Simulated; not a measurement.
# Re2Si2Sm, PBE: a self-consistent calculation at fixed positions

Program: an electronic-structure code (development build), plane waves with its own PAW datasets. The cell is a known structure type with other elements put in, then strained and with its atoms displaced. It was generated, and needn't be a real material.

## Input

Lengths are in Å, energies in eV and positions fractional. Keys for the starting density, mixing and convergence are left out.

```yaml
crystal:
  lattice:
    - [-0.003335, 4.12203, -0.0068]
    - [4.110376, -0.003335, -0.036177]
    - [2.096299, 2.067388, -4.826606]
  atoms:
    - { symbol: Re, position: [0.743697, 0.215212, 0.532849] }
    - { symbol: Re, position: [0.254224, 0.797712, 0.50824] }
    - { symbol: Si, position: [0.386964, 0.362399, 0.236493] }
    - { symbol: Si, position: [0.638693, 0.578804, 0.731716] }
    - { symbol: Sm, position: [0.971489, 0.988561, 0.030166] }
kpoints:
  mp_grid: { grid: [5, 5, 4], shift: [0.5, 0.5, 0.5] }
magnetization:
  spin_polarized: false
scf:
  occupations: { method: fermi_dirac }
  lower_state_search: "off"
hamiltonian:
  pseudopotentials: { kind: paw }
  xc: pbe
basis:
  ecutwfc: 420
```

## Result

- Free energy: -31248.3715 eV per cell, -6249.6743 eV per atom (its zero depends on the PAW datasets)
- Energy extrapolated to zero smearing: -31248.0431 eV per cell
- Valence electrons: 54
- k-points at the start of the run: 50
- Spin: not polarised

Electrons near each atom are the smooth valence density's integral over a sphere (radii in Å: Re 1.40, Si 1.40, Sm 1.40). The spheres may overlap, only waves up to 11 Å⁻¹ are summed, and the values aren't ionic charges.

| Atom | Electrons |
|---|---|
| Re 1 | 14.13 |
| Re 2 | 14.14 |
| Si 3 | 4.17 |
| Si 4 | 4.61 |
| Sm 5 | 13.82 |

Long-wave Fourier components of the smooth valence density, as its integral over the cell times exp(-iG·r), in electrons:

| h k l | d, Å | Re | Im |
|---|---|---|---|
| 0 0 1 | 4.804 | -11.4 | 0.72 |
| 0 1 1 | 3.803 | 4.70 | -1.30 |
| 1 0 1 | 3.793 | 7.08 | -0.05 |
| 1 0 0 | 3.784 | 7.12 | 2.12 |
| 0 1 0 | 3.755 | 12.9 | 0.00 |
| 1 -1 0 | 2.913 | -5.28 | -0.46 |
| 1 1 1 | 2.908 | -5.05 | 3.58 |
| 0 1 2 | 2.548 | 9.21 | -2.16 |
| 1 0 2 | 2.533 | 9.51 | -1.72 |
| 1 0 -1 | 2.525 | 9.00 | 2.60 |
| 0 1 -1 | 2.505 | 3.18 | 1.59 |
| 1 1 2 | 2.504 | 19.3 | -4.75 |
| 1 -1 -1 | 2.502 | 19.4 | 4.42 |
| 1 -1 1 | 2.480 | 19.3 | -1.51 |

This state isn't known to be the ground state.
